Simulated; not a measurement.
# NaCrRb2F6, a composed functional: a self-consistent calculation at fixed positions

Program: an electronic-structure code (development build), plane waves with its own PAW datasets. The cell is a known structure type with other elements put in, at an estimated volume. It was generated, and needn't be a real material.

## Input

Lengths are in Å, energies in eV and positions fractional. Keys for the starting density, mixing and convergence are left out.

```yaml
crystal:
  lattice:
    - [0.0, 4.29140343, 4.29140343]
    - [4.29140343, 0.0, 4.29140343]
    - [4.29140343, 4.29140343, 0.0]
  atoms:
    - { symbol: Na, position: [0.5, 0.5, 0.5] }
    - { symbol: Cr, position: [0.0, 0.0, 0.0] }
    - { symbol: Rb, position: [0.25, 0.25, 0.25] }
    - { symbol: Rb, position: [0.75, 0.75, 0.75] }
    - { symbol: F, position: [0.766, 0.234, 0.234] }
    - { symbol: F, position: [0.234, 0.766, 0.234] }
    - { symbol: F, position: [0.234, 0.766, 0.766] }
    - { symbol: F, position: [0.766, 0.234, 0.766] }
    - { symbol: F, position: [0.234, 0.234, 0.766] }
    - { symbol: F, position: [0.766, 0.766, 0.234] }
kpoints:
  mp_grid: { grid: [4, 4, 4], shift: [0.0, 0.0, 0.0] }
magnetization:
  spin_polarized: false
scf:
  occupations: { method: fermi_dirac }
  lower_state_search: "off"
hamiltonian:
  pseudopotentials: { kind: paw }
  xc: { exchange: pbe, correlation: pbe }
basis:
  ecutwfc: 420
```

## Result

- Free energy: -16258.5578 eV per cell, -1625.8558 eV per atom (its zero depends on the PAW datasets)
- Energy extrapolated to zero smearing: -16258.3519 eV per cell
- Valence electrons: 83
- k-points at the start of the run: 8
- Spin: not polarised

Electrons near each atom are the smooth valence density's integral over a sphere (radii in Å: Na 1.40, Cr 1.40, Rb 1.40, F 0.96). The spheres may overlap, only waves up to 11 Å⁻¹ are summed, and the values aren't ionic charges.

| Atom | Electrons |
|---|---|
| Na 1 | 8.43 |
| Cr 2 | 13.58 |
| Rb 3 | 7.46 |
| Rb 4 | 7.46 |
| F 5 | 6.69 |
| F 6 | 6.69 |
| F 7 | 6.69 |
| F 8 | 6.69 |
| F 9 | 6.69 |
| F 10 | 6.69 |

Long-wave Fourier components of the smooth valence density, as its integral over the cell times exp(-iG·r), in electrons:

| h k l | d, Å | Re | Im |
|---|---|---|---|
| 0 0 1 | 4.955 | 7.72 | 0.00 |
| 0 1 0 | 4.955 | 7.72 | 0.00 |
| 1 0 0 | 4.955 | 7.72 | 0.00 |
| 1 1 1 | 4.955 | 7.72 | 0.00 |
| 0 1 1 | 4.291 | 19.5 | 0.00 |
| 1 0 1 | 4.291 | 19.5 | 0.00 |
| 1 1 0 | 4.291 | 19.5 | 0.00 |
| 0 1 -1 | 3.034 | 13.8 | 0.00 |
| 1 0 -1 | 3.034 | 13.8 | 0.00 |
| 1 1 2 | 3.034 | 13.8 | 0.00 |
| 1 2 1 | 3.034 | 13.8 | 0.00 |
| 1 -1 0 | 3.034 | 13.8 | 0.00 |
| 2 1 1 | 3.034 | 13.8 | 0.00 |
| 0 1 2 | 2.588 | 1.11 | 0.00 |

This state isn't known to be the ground state.
